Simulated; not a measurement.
# I2Cd4As6, a composed functional: a self-consistent calculation at fixed positions

Program: an electronic-structure code (development build), plane waves with its own PAW datasets. The cell is strained, with displaced atoms. It was generated, and needn't be a real material.

## Input

Lengths are in Å, energies in eV and positions fractional. Keys for the starting density, mixing and convergence are left out.

```yaml
crystal:
  lattice:
    - [4.160886, 4.738977, 0.106806]
    - [4.073467, -4.66211, -0.19508]
    - [1.516248, -0.232518, -7.698451]
  atoms:
    - { symbol: I, position: [0.657654, 0.892186, 0.961145] }
    - { symbol: I, position: [0.862477, 0.595402, 0.464529] }
    - { symbol: Cd, position: [0.153112, 0.869376, 0.999197] }
    - { symbol: Cd, position: [0.820093, 0.146294, 0.504452] }
    - { symbol: Cd, position: [0.663219, 0.366115, 0.913224] }
    - { symbol: Cd, position: [0.367163, 0.635272, 0.423975] }
    - { symbol: As, position: [0.132624, 0.098513, 0.672367] }
    - { symbol: As, position: [0.074276, 0.166534, 0.189669] }
    - { symbol: As, position: [0.037379, 0.460562, 0.955546] }
    - { symbol: As, position: [0.466486, 0.037765, 0.471925] }
    - { symbol: As, position: [0.41871, 0.312268, 0.250093] }
    - { symbol: As, position: [0.322175, 0.421017, 0.746005] }
kpoints:
  mp_grid: { grid: [3, 3, 3], shift: [0.5, 0.5, 0.0] }
magnetization:
  spin_polarized: false
scf:
  occupations: { method: fermi_dirac }
  lower_state_search: "off"
hamiltonian:
  pseudopotentials: { kind: paw }
  xc: { exchange: { b88: 0.31, rpbe: 0.69 }, correlation: pbe }
basis:
  ecutwfc: 420
```

## Result

- Free energy: -77296.9965 eV per cell, -6441.4164 eV per atom (its zero depends on the PAW datasets)
- Energy extrapolated to zero smearing: -77296.9953 eV per cell
- Valence electrons: 204
- k-points at the start of the run: 14
- Spin: not polarised

Electrons near each atom are the smooth valence density's integral over a sphere (radii in Å: I 1.40, Cd 1.40, As 1.40). The spheres may overlap, only waves up to 11 Å⁻¹ are summed, and the values aren't ionic charges.

| Atom | Electrons |
|---|---|
| I 1 | 15.12 |
| I 2 | 15.15 |
| Cd 3 | 18.74 |
| Cd 4 | 19.02 |
| Cd 5 | 18.82 |
| Cd 6 | 18.79 |
| As 7 | 14.14 |
| As 8 | 14.19 |
| As 9 | 14.28 |
| As 10 | 14.38 |
| As 11 | 14.27 |
| As 12 | 14.22 |

Long-wave Fourier components of the smooth valence density, as its integral over the cell times exp(-iG·r), in electrons:

| h k l | d, Å | Re | Im |
|---|---|---|---|
| 0 0 1 | 7.670 | -2.73 | 2.77 |
| 1 0 0 | 6.210 | 1.40 | -13.4 |
| 0 1 0 | 6.023 | -0.60 | -27.9 |
| 0 1 1 | 5.259 | 0.28 | 0.18 |
| 1 0 1 | 5.124 | 7.95 | 2.90 |
| 1 -1 0 | 4.693 | 2.21 | 3.19 |
| 1 0 -1 | 4.575 | 18.6 | -7.44 |
| 0 1 -1 | 4.344 | -6.32 | 7.61 |
| 1 -1 -1 | 4.123 | 1.95 | -17.6 |
| 1 1 0 | 4.030 | 14.9 | -1.27 |
| 1 1 1 | 3.913 | -1.31 | 0.91 |
| 1 -1 1 | 3.893 | 3.17 | -19.2 |
| 0 0 2 | 3.835 | 51.1 | 28.5 |
| 0 1 2 | 3.564 | -2.00 | 4.17 |

This state isn't known to be the ground state.
